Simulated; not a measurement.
# Tl5AuI2O2, a composed functional: a self-consistent calculation at fixed positions

Program: an electronic-structure code (development build), plane waves with its own PAW datasets. The cell is a crystal's, with a point defect. It was generated, and needn't be a real material.

## Input

Lengths are in Å, energies in eV and positions fractional. Keys for the starting density, mixing and convergence are left out.

```yaml
crystal:
  lattice:
    - [3.454825, 5.757134, 0.008109]
    - [-3.413184, 5.733093, -0.164391]
    - [0.153509, -0.080296, 6.177099]
  atoms:
    - { symbol: Tl, position: [0.168795, 0.134388, 0.248878] }
    - { symbol: Tl, position: [0.841899, 0.309297, 0.743288] }
    - { symbol: Tl, position: [0.691885, 0.155271, 0.256557] }
    - { symbol: Tl, position: [0.837506, 0.845807, 0.750462] }
    - { symbol: Au, position: [0.172165, 0.680742, 0.237214] }
    - { symbol: Tl, position: [0.32506, 0.828925, 0.74819] }
    - { symbol: I, position: [0.633979, 0.689239, 0.256569] }
    - { symbol: I, position: [0.326984, 0.335698, 0.761045] }
    - { symbol: O, position: [0.01295, 0.994832, 0.993655] }
    - { symbol: O, position: [0.985703, 0.998467, 0.491678] }
kpoints:
  mp_grid: { grid: [3, 3, 3], shift: [0.0, 0.0, 0.5] }
magnetization:
  spin_polarized: false
scf:
  occupations: { method: fermi_dirac }
  lower_state_search: "off"
hamiltonian:
  pseudopotentials: { kind: paw }
  xc: { exchange: r2scan, correlation: pbe }
basis:
  ecutwfc: 500
```

## Result

- Free energy: -86636.0804 eV per cell, -8663.6080 eV per atom (its zero depends on the PAW datasets)
- Energy extrapolated to zero smearing: -86636.0741 eV per cell
- Valence electrons: 130
- k-points at the start of the run: 14
- Spin: not polarised

Electrons near each atom are the smooth valence density's integral over a sphere (radii in Å: Tl 1.40, Au 1.40, I 1.40, O 0.95). The spheres may overlap, only waves up to 11 Å⁻¹ are summed, and the values aren't ionic charges.

| Atom | Electrons |
|---|---|
| Tl 1 | 11.30 |
| Tl 2 | 11.27 |
| Tl 3 | 11.28 |
| Tl 4 | 11.28 |
| Au 5 | 17.63 |
| Tl 6 | 11.27 |
| I 7 | 15.11 |
| I 8 | 15.10 |
| O 9 | 5.66 |
| O 10 | 5.65 |

Long-wave Fourier components of the smooth valence density, as its integral over the cell times exp(-iG·r), in electrons:

| h k l | d, Å | Re | Im |
|---|---|---|---|
| 0 0 1 | 6.170 | 0.84 | -5.92 |
| 1 0 0 | 5.912 | 10.4 | -7.37 |
| 0 1 0 | 5.870 | 11.7 | 7.67 |
| 1 1 0 | 5.744 | 17.5 | 3.76 |
| 0 1 -1 | 4.378 | -15.4 | 1.23 |
| 1 0 1 | 4.332 | 1.58 | -3.68 |
| 1 1 -1 | 4.261 | 5.01 | 6.83 |
| 1 0 -1 | 4.207 | -0.48 | -3.71 |
| 1 1 1 | 4.149 | -4.94 | -3.85 |
| 0 1 1 | 4.137 | 13.5 | -0.20 |
| 1 -1 0 | 3.431 | 10.9 | 5.45 |
| 2 1 0 | 3.355 | 21.2 | 2.75 |
| 1 2 0 | 3.332 | 12.4 | -0.24 |
| 0 0 2 | 3.085 | -59.0 | 0.97 |

This state isn't known to be the ground state.
